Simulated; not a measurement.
# Ca2TiF6, PBE: a self-consistent calculation at fixed positions

Program: an electronic-structure code (development build), plane waves with its own PAW datasets. The cell is a known structure type with other elements put in, then strained and with its atoms displaced. It was generated, and needn't be a real material.

## Input

Lengths are in Å, energies in eV and positions fractional. Keys for the starting density, mixing and convergence are left out.

```yaml
crystal:
  lattice:
    - [2.705116, 4.641861, -0.068114]
    - [-2.742819, 4.663629, -0.069782]
    - [0.001356, -0.064735, 4.376978]
  atoms:
    - { symbol: Ca, position: [0.329499, 0.337483, 0.686474] }
    - { symbol: Ca, position: [0.665024, 0.672257, 0.299599] }
    - { symbol: Ti, position: [0.000603, 0.001686, 0.990985] }
    - { symbol: F, position: [0.155198, 0.157485, 0.21903] }
    - { symbol: F, position: [0.690716, 0.15308, 0.219151] }
    - { symbol: F, position: [0.161644, 0.683611, 0.226998] }
    - { symbol: F, position: [0.310633, 0.84757, 0.78151] }
    - { symbol: F, position: [0.844053, 0.845514, 0.776389] }
    - { symbol: F, position: [0.842465, 0.313012, 0.784947] }
kpoints:
  mp_grid: { grid: [4, 4, 4], shift: [0.5, 0.5, 0.0] }
magnetization:
  spin_polarized: false
scf:
  occupations: { method: fermi_dirac }
  lower_state_search: "off"
hamiltonian:
  pseudopotentials: { kind: paw }
  xc: pbe
basis:
  ecutwfc: 420
```

## Result

- Free energy: -10991.0518 eV per cell, -1221.2280 eV per atom (its zero depends on the PAW datasets)
- Energy extrapolated to zero smearing: -10990.9124 eV per cell
- Valence electrons: 74
- k-points at the start of the run: 32
- Spin: not polarised

Electrons near each atom are the smooth valence density's integral over a sphere (radii in Å: Ca 1.40, Ti 1.40, F 0.96). The spheres may overlap, only waves up to 11 Å⁻¹ are summed, and the values aren't ionic charges.

| Atom | Electrons |
|---|---|
| Ca 1 | 8.41 |
| Ca 2 | 8.40 |
| Ti 3 | 14.81 |
| F 4 | 6.83 |
| F 5 | 6.81 |
| F 6 | 6.78 |
| F 7 | 6.83 |
| F 8 | 6.84 |
| F 9 | 6.82 |

Long-wave Fourier components of the smooth valence density, as its integral over the cell times exp(-iG·r), in electrons:

| h k l | d, Å | Re | Im |
|---|---|---|---|
| 0 1 0 | 4.718 | 11.4 | -0.01 |
| 1 0 0 | 4.685 | 11.4 | -0.22 |
| 1 1 0 | 4.651 | 11.2 | -0.04 |
| 0 0 1 | 4.375 | 11.0 | 0.20 |
| 1 1 -1 | 3.235 | 12.8 | -1.67 |
| 0 1 -1 | 3.233 | 9.84 | -0.72 |
| 1 0 -1 | 3.221 | 9.81 | -0.10 |
| 0 1 1 | 3.184 | 12.7 | 0.24 |
| 1 0 1 | 3.175 | 12.4 | 1.33 |
| 1 1 1 | 3.141 | 9.97 | -0.49 |
| 1 -1 0 | 2.724 | 7.10 | 0.93 |
| 1 2 0 | 2.704 | 7.08 | -0.63 |
| 2 1 0 | 2.686 | 7.05 | -0.09 |
| 0 2 0 | 2.359 | -11.8 | 0.10 |

This state isn't known to be the ground state.
